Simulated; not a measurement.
# Ru2Si2Er, a composed functional: a self-consistent calculation at fixed positions

Program: an electronic-structure code (development build), plane waves with its own PAW datasets. The cell is a known structure type with other elements put in, then strained and with its atoms displaced. It was generated, and needn't be a real material.

## Input

Lengths are in Å, energies in eV and positions fractional. Keys for the starting density, mixing and convergence are left out.

```yaml
crystal:
  lattice:
    - [-0.004091, 4.032201, 0.041814]
    - [4.094938, -0.004091, 0.012246]
    - [2.031378, 1.966095, -4.696869]
  atoms:
    - { symbol: Ru, position: [0.748111, 0.25723, 0.492287] }
    - { symbol: Ru, position: [0.241993, 0.763788, 0.500718] }
    - { symbol: Si, position: [0.36031, 0.361869, 0.254467] }
    - { symbol: Si, position: [0.639461, 0.654842, 0.732344] }
    - { symbol: Er, position: [0.988048, 0.024714, 0.987318] }
kpoints:
  mp_grid: { grid: [5, 5, 4], shift: [0.5, 0.5, 0.5] }
magnetization:
  spin_polarized: false
scf:
  occupations: { method: fermi_dirac }
  lower_state_search: "off"
hamiltonian:
  pseudopotentials: { kind: paw }
  xc:
    exchange: { pbe: { weight: 1.0, kappa: 0.524, mu: 0.1775 } }
    correlation: pbe
basis:
  ecutwfc: 420
```

## Result

- Free energy: -24968.4903 eV per cell, -4993.6981 eV per atom (its zero depends on the PAW datasets)
- Energy extrapolated to zero smearing: -24968.1784 eV per cell
- Valence electrons: 62
- k-points at the start of the run: 50
- Spin: not polarised

Electrons near each atom are the smooth valence density's integral over a sphere (radii in Å: Ru 1.40, Si 1.40, Er 1.40). The spheres may overlap, only waves up to 11 Å⁻¹ are summed, and the values aren't ionic charges.

| Atom | Electrons |
|---|---|
| Ru 1 | 15.65 |
| Ru 2 | 15.66 |
| Si 3 | 4.20 |
| Si 4 | 4.26 |
| Er 5 | 20.05 |

Long-wave Fourier components of the smooth valence density, as its integral over the cell times exp(-iG·r), in electrons:

| h k l | d, Å | Re | Im |
|---|---|---|---|
| 0 0 1 | 4.723 | -8.18 | 0.87 |
| 0 1 0 | 3.765 | 14.6 | -2.48 |
| 0 1 1 | 3.749 | 12.6 | -1.18 |
| 1 0 0 | 3.736 | 14.6 | 1.26 |
| 1 0 1 | 3.681 | 13.8 | 2.43 |
| 1 -1 0 | 2.876 | -2.82 | 1.52 |
| 1 1 1 | 2.870 | -2.55 | 0.21 |
| 1 0 -1 | 2.507 | 13.0 | -0.10 |
| 0 1 -1 | 2.503 | 13.4 | -3.05 |
| 0 1 2 | 2.489 | 14.6 | 0.05 |
| 1 1 0 | 2.473 | 28.0 | -1.54 |
| 1 -1 -1 | 2.468 | 27.9 | 3.06 |
| 1 0 2 | 2.457 | 12.4 | 2.93 |
| 1 -1 1 | 2.445 | 27.1 | 5.62 |

This state isn't known to be the ground state.
